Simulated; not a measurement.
# BeLiAl, a composed functional: a self-consistent calculation at fixed positions

Program: an electronic-structure code (development build), plane waves with its own PAW datasets. The cell is a known structure type with other elements put in, then strained and with its atoms displaced. It was generated, and needn't be a real material.

## Input

Lengths are in Å, energies in eV and positions fractional. Keys for the starting density, mixing and convergence are left out.

```yaml
crystal:
  lattice:
    - [0.013362, 2.681264, 2.67066]
    - [2.706094, -0.033357, 2.717379]
    - [2.654371, 2.67626, 0.018366]
  atoms:
    - { symbol: Be, position: [0.560516, 0.490266, 0.511326] }
    - { symbol: Li, position: [0.731464, 0.743415, 0.812905] }
    - { symbol: Al, position: [0.278642, 0.260309, 0.257257] }
kpoints:
  mp_grid: { grid: [4, 3, 4], shift: [0, 0, 0] }
magnetization:
  spin_polarized: false
scf:
  occupations: { method: fermi_dirac }
hamiltonian:
  pseudopotentials: { kind: paw }
  xc: { preset: r2scan0, exx: 0.4 }
basis:
  ecutwfc: 500
```

## Result

The hybrid ran on the mesh above. Its free energy and density were then corrected to a 6×6×6 mesh, by adding the change that an r2SCAN run showed between the two meshes.

- Free energy: -836.9348 eV per cell, -278.9783 eV per atom (its zero depends on the PAW datasets)
- Valence electrons: 8
- k-points at the start of the run: 26
- Spin: not polarised

Electrons near each atom are the smooth valence density's integral over a sphere (radii in Å: Be 1.31, Li 1.40, Al 1.40). The spheres may overlap, only waves up to 11 Å⁻¹ are summed, and the values aren't ionic charges.

| Atom | Electrons |
|---|---|
| Be 1 | 2.11 |
| Li 2 | 3.28 |
| Al 3 | 2.22 |

Long-wave Fourier components of the smooth valence density, as its integral over the cell times exp(-iG·r), in electrons:

| h k l | d, Å | Re | Im |
|---|---|---|---|
| 0 1 0 | 3.151 | -0.79 | 1.30 |
| 1 1 1 | 3.099 | -0.89 | -1.08 |
| 1 0 0 | 3.078 | -0.87 | 1.65 |
| 0 0 1 | 3.071 | 0.13 | 1.26 |
| 1 0 1 | 2.695 | -1.56 | 0.33 |
| 1 1 0 | 2.684 | -1.56 | -0.36 |
| 0 1 1 | 2.673 | -1.47 | 0.63 |
| 1 2 1 | 1.917 | 1.30 | -0.24 |
| 0 1 -1 | 1.912 | 1.15 | 0.60 |
| 1 -1 0 | 1.911 | 1.29 | 0.12 |
| 2 1 1 | 1.892 | 1.27 | -0.11 |
| 1 1 2 | 1.885 | 1.00 | -0.78 |
| 1 0 -1 | 1.871 | 1.05 | 0.72 |
| 1 -1 1 | 1.638 | 0.53 | 1.37 |

This state isn't known to be the ground state.
